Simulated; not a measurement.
# Hg2Pr2K2Se6, PBE: a self-consistent calculation at fixed positions

Program: an electronic-structure code (development build), plane waves with its own PAW datasets. The cell is a known structure type with other elements put in, then strained and with its atoms displaced. It was generated, and needn't be a real material.

## Input

Lengths are in Å, energies in eV and positions fractional. Keys for the starting density, mixing and convergence are left out.

```yaml
crystal:
  lattice:
    - [4.314093, -0.021961, 0.066184]
    - [2.196883, -8.197573, 0.019919]
    - [-0.171525, -0.01882, -11.053579]
  atoms:
    - { symbol: Hg, position: [0.470187, 0.101301, 0.742655] }
    - { symbol: Hg, position: [0.529646, 0.874847, 0.243181] }
    - { symbol: Pr, position: [0.943121, 0.998911, 0.007776] }
    - { symbol: Pr, position: [0.994014, 0.994612, 0.494409] }
    - { symbol: K, position: [0.787189, 0.52163, 0.78334] }
    - { symbol: K, position: [0.316848, 0.485515, 0.257964] }
    - { symbol: Se, position: [0.427565, 0.243403, 0.938819] }
    - { symbol: Se, position: [0.572483, 0.799158, 0.449383] }
    - { symbol: Se, position: [0.623764, 0.764926, 0.035615] }
    - { symbol: Se, position: [0.367571, 0.241905, 0.550832] }
    - { symbol: Se, position: [0.075446, 0.862045, 0.737949] }
    - { symbol: Se, position: [0.940628, 0.12421, 0.228098] }
kpoints:
  mp_grid: { grid: [4, 3, 2], shift: [0.0, 0.5, 0.0] }
magnetization:
  spin_polarized: false
scf:
  occupations: { method: fermi_dirac }
  lower_state_search: "off"
hamiltonian:
  pseudopotentials: { kind: paw }
  xc: pbe
basis:
  ecutwfc: 420
```

## Result

- Free energy: -77397.5895 eV per cell, -6449.7991 eV per atom (its zero depends on the PAW datasets)
- Energy extrapolated to zero smearing: -77397.0762 eV per cell
- Valence electrons: 180
- k-points at the start of the run: 14
- Spin: not polarised

Electrons near each atom are the smooth valence density's integral over a sphere (radii in Å: Hg 1.40, Pr 1.40, K 1.40, Se 1.40). The spheres may overlap, only waves up to 11 Å⁻¹ are summed, and the values aren't ionic charges.

| Atom | Electrons |
|---|---|
| Hg 1 | 18.72 |
| Hg 2 | 18.75 |
| Pr 3 | 10.53 |
| Pr 4 | 10.47 |
| K 5 | 7.79 |
| K 6 | 7.78 |
| Se 7 | 15.14 |
| Se 8 | 15.30 |
| Se 9 | 15.14 |
| Se 10 | 15.12 |
| Se 11 | 14.99 |
| Se 12 | 15.08 |

Long-wave Fourier components of the smooth valence density, as its integral over the cell times exp(-iG·r), in electrons:

| h k l | d, Å | Re | Im |
|---|---|---|---|
| 0 0 1 | 11.050 | 2.27 | 1.38 |
| 0 1 0 | 8.186 | 62.8 | 2.99 |
| 0 1 1 | 6.589 | 14.2 | -1.07 |
| 0 1 -1 | 6.567 | -21.5 | 1.13 |
| 0 0 2 | 5.525 | -10.2 | -2.03 |
| 0 1 2 | 4.587 | -8.53 | -8.64 |
| 0 1 -2 | 4.572 | -5.09 | 6.96 |
| 1 1 0 | 4.181 | -22.5 | 3.34 |
| 1 0 0 | 4.160 | -33.4 | 1.82 |
| 0 2 0 | 4.093 | -18.4 | 8.06 |
| 1 1 -1 | 3.948 | 27.0 | 8.66 |
| 1 0 -1 | 3.933 | -13.0 | 10.9 |
| 1 1 1 | 3.873 | -22.1 | -3.74 |
| 1 0 1 | 3.854 | 13.6 | 13.7 |

This state isn't known to be the ground state.
